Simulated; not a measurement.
# CoO3Y2, r2SCAN +U: a self-consistent calculation at fixed positions

Program: an electronic-structure code (development build), plane waves with its own PAW datasets. The cell is a known structure type with other elements put in, at an estimated volume. It was generated, and needn't be a real material.

## Input

Lengths are in Å, energies in eV and positions fractional. Keys for the starting density, mixing and convergence are left out.

```yaml
crystal:
  lattice:
    - [2.431938, 2.293233, 0.0]
    - [2.431938, -2.293233, 0.0]
    - [1.544891, 0.0, -10.800915]
  atoms:
    - { symbol: Co, position: [0.702, 0.702, 0.495], spin: 2.25 }
    - { symbol: O, position: [0.183, 0.183, 0.503] }
    - { symbol: O, position: [0.837, 0.837, 0.323] }
    - { symbol: "Y", position: [0.312, 0.312, 0.273] }
    - { symbol: "Y", position: [0.182, 0.182, 0.719] }
    - { symbol: O, position: [0.718, 0.718, 0.662] }
kpoints:
  mp_grid: { grid: [5, 5, 2], shift: [0.0, 0.0, 0.0] }
magnetization:
  spin_polarized: true
  magnetic_field: 183.32
scf:
  occupations: { method: fermi_dirac }
hamiltonian:
  pseudopotentials: { kind: paw }
  xc: r2scan
  hubbard:
    projectors: all-electron-ortho-atomic
    sites: [{ species: Co, l: d, u_eff: 2.78 }]
basis:
  ecutwfc: 500
```

## Result

- Free energy: -14560.1870 eV per cell, -2426.6978 eV per atom (its zero depends on the PAW datasets)
- Energy extrapolated to zero smearing: -14560.1469 eV per cell
- Valence electrons: 57
- k-points at the start of the run: 26 (the crystal's symmetry wasn't imposed)
- Spin: collinear
- Total spin moment of the cell: about 2.9 μB

Electrons near each atom are the smooth valence density's integral over a sphere (radii in Å: Co 1.39, O 0.95, Y 1.40). The spheres may overlap, only waves up to 11 Å⁻¹ are summed, and the values aren't ionic charges. The spin moments are the program's own, from other spheres that don't overlap.

| Atom | Electrons | Spin moment, μB |
|---|---|---|
| Co 1 | 16.69 | 2.42 |
| O 2 | 5.64 | 0.15 |
| O 3 | 5.76 | 0.00 |
| Y 4 | 8.86 | -0.12 |
| Y 5 | 8.85 | 0.12 |
| O 6 | 5.77 | 0.06 |

Eigenvalues of the Hubbard occupation matrices (spin up; spin down):

- Co 1 3d: 0.98 0.99 1.00 1.00 1.00; 0.07 0.09 0.17 0.98 0.99

Long-wave Fourier components of the smooth valence density, as its integral over the cell times exp(-iG·r), in electrons:

| h k l | d, Å | Re | Im |
|---|---|---|---|
| 0 0 1 | 10.801 | -31.5 | -0.76 |
| 0 0 2 | 5.401 | -0.54 | -0.61 |
| 0 0 3 | 3.600 | -2.13 | 0.91 |
| 0 1 0 | 3.321 | -0.13 | 6.26 |
| 1 0 0 | 3.321 | -0.14 | 6.30 |
| 0 1 1 | 3.265 | 1.14 | -8.84 |
| 1 0 1 | 3.265 | 1.13 | -8.87 |
| 0 1 -1 | 3.091 | 1.12 | -11.5 |
| 1 0 -1 | 3.091 | 1.11 | -11.6 |
| 0 1 2 | 2.961 | -3.37 | 13.1 |
| 1 0 2 | 2.961 | -3.37 | 13.2 |
| 0 1 -2 | 2.713 | -2.44 | 10.4 |
| 1 0 -2 | 2.713 | -2.44 | 10.4 |
| 0 0 4 | 2.700 | 19.7 | 1.23 |

This state isn't known to be the ground state.
